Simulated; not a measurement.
# Sr4Mo2Co2O12, PBE +U: a self-consistent calculation at fixed positions

Program: an electronic-structure code (development build), plane waves with its own PAW datasets. The cell is a known structure type with other elements put in, at an estimated volume. It was generated, and needn't be a real material.

## Input

Lengths are in Å, energies in eV and positions fractional. Keys for the starting density, mixing and convergence are left out.

```yaml
crystal:
  lattice:
    - [5.45554514, 5.4546526, 0.0]
    - [8.18107745, 2.72669955, -3.88028573]
    - [2.72625824, 8.18135215, -3.88028573]
  atoms:
    - { symbol: Sr, position: [0.2477, 0.5028, 0.0] }
    - { symbol: Sr, position: [0.7477, 0.0028, 0.5] }
    - { symbol: Sr, position: [0.2523, 0.9972, 0.5] }
    - { symbol: Sr, position: [0.7523, 0.4972, 0.0] }
    - { symbol: Mo, position: [0.0, 0.0, 0.0] }
    - { symbol: Mo, position: [0.5, 0.5, 0.5] }
    - { symbol: Co, position: [0.0, 0.5, 0.5] }
    - { symbol: Co, position: [0.5, 0.0, 0.0] }
    - { symbol: O, position: [0.48696, 0.74597, 0.76437] }
    - { symbol: O, position: [0.98696, 0.24597, 0.26437] }
    - { symbol: O, position: [0.01304, 0.75403, 0.73563] }
    - { symbol: O, position: [0.51304, 0.25403, 0.23563] }
    - { symbol: O, position: [0.234795, 0.033955, 0.975045] }
    - { symbol: O, position: [0.734795, 0.533955, 0.475045] }
    - { symbol: O, position: [0.265205, 0.466045, 0.524955] }
    - { symbol: O, position: [0.765205, 0.966045, 0.024955] }
    - { symbol: O, position: [0.036965, 0.747145, 0.237315] }
    - { symbol: O, position: [0.536965, 0.247145, 0.737315] }
    - { symbol: O, position: [0.463035, 0.752855, 0.262685] }
    - { symbol: O, position: [0.963035, 0.252855, 0.762685] }
kpoints:
  mp_grid: { grid: [5, 4, 4], shift: [0.5, 0.5, 0.5] }
magnetization:
  spin_polarized: true
scf:
  occupations: { method: fermi_dirac }
hamiltonian:
  pseudopotentials: { kind: paw }
  xc: pbe
  hubbard:
    projectors: all-electron-ortho-atomic
    sites: [{ species: Co, l: d, u_eff: 4.46 }]
basis:
  ecutwfc: 420
```

## Result

- Free energy: -41161.4223 eV per cell, -2058.0711 eV per atom (its zero depends on the PAW datasets)
- Energy extrapolated to zero smearing: -41161.4217 eV per cell
- Valence electrons: 174
- k-points at the start of the run: 40 (the crystal's symmetry wasn't imposed)
- Spin: collinear
- Total spin moment of the cell: about 0.0 μB

Electrons near each atom are the smooth valence density's integral over a sphere (radii in Å: Sr 1.40, Mo 1.40, Co 1.39, O 0.95). The spheres may overlap, only waves up to 11 Å⁻¹ are summed, and the values aren't ionic charges. The spin moments are the program's own, from other spheres that don't overlap.

| Atom | Electrons | Spin moment, μB |
|---|---|---|
| Sr 1 | 8.08 | 0.00 |
| Sr 2 | 8.08 | 0.00 |
| Sr 3 | 8.08 | 0.00 |
| Sr 4 | 8.08 | 0.00 |
| Mo 5 | 14.06 | -0.01 |
| Mo 6 | 14.06 | 0.01 |
| Co 7 | 17.21 | -2.52 |
| Co 8 | 17.21 | 2.52 |
| O 9 | 5.78 | -0.04 |
| O 10 | 5.78 | 0.04 |
| O 11 | 5.78 | 0.04 |
| O 12 | 5.78 | -0.04 |
| O 13 | 5.78 | 0.04 |
| O 14 | 5.78 | -0.04 |
| O 15 | 5.78 | -0.04 |
| O 16 | 5.78 | 0.04 |
| O 17 | 5.78 | -0.04 |
| O 18 | 5.78 | 0.04 |
| O 19 | 5.78 | 0.04 |
| O 20 | 5.78 | -0.04 |

Long-wave Fourier components of the smooth valence density, as the integral over the cell of the density times exp(-iG·r), in electrons:

| h k l | d, Å | Re | Im |
|---|---|---|---|
| 1 1 0 | 4.464 | -4.17 | 0.00 |
| 1 0 1 | 4.463 | -6.29 | 0.00 |
| 1 1 2 | 4.462 | -3.94 | 0.00 |
| 1 2 1 | 4.462 | -11.3 | 0.00 |
| 0 1 1 | 3.880 | 42.6 | 0.00 |
| 2 2 2 | 3.857 | 41.9 | 0.00 |
| 0 1 -1 | 3.857 | 41.1 | 0.00 |
| 2 1 1 | 2.736 | 35.9 | 0.00 |
| 0 0 2 | 2.736 | 36.4 | 0.00 |
| 0 2 0 | 2.735 | 35.4 | 0.00 |
| 2 3 3 | 2.735 | 36.7 | 0.00 |
| 2 3 1 | 2.728 | 38.3 | 0.00 |
| 2 1 3 | 2.727 | 38.7 | 0.00 |
| 1 0 -1 | 2.338 | -9.14 | 0.00 |

This state isn't known to be the ground state.
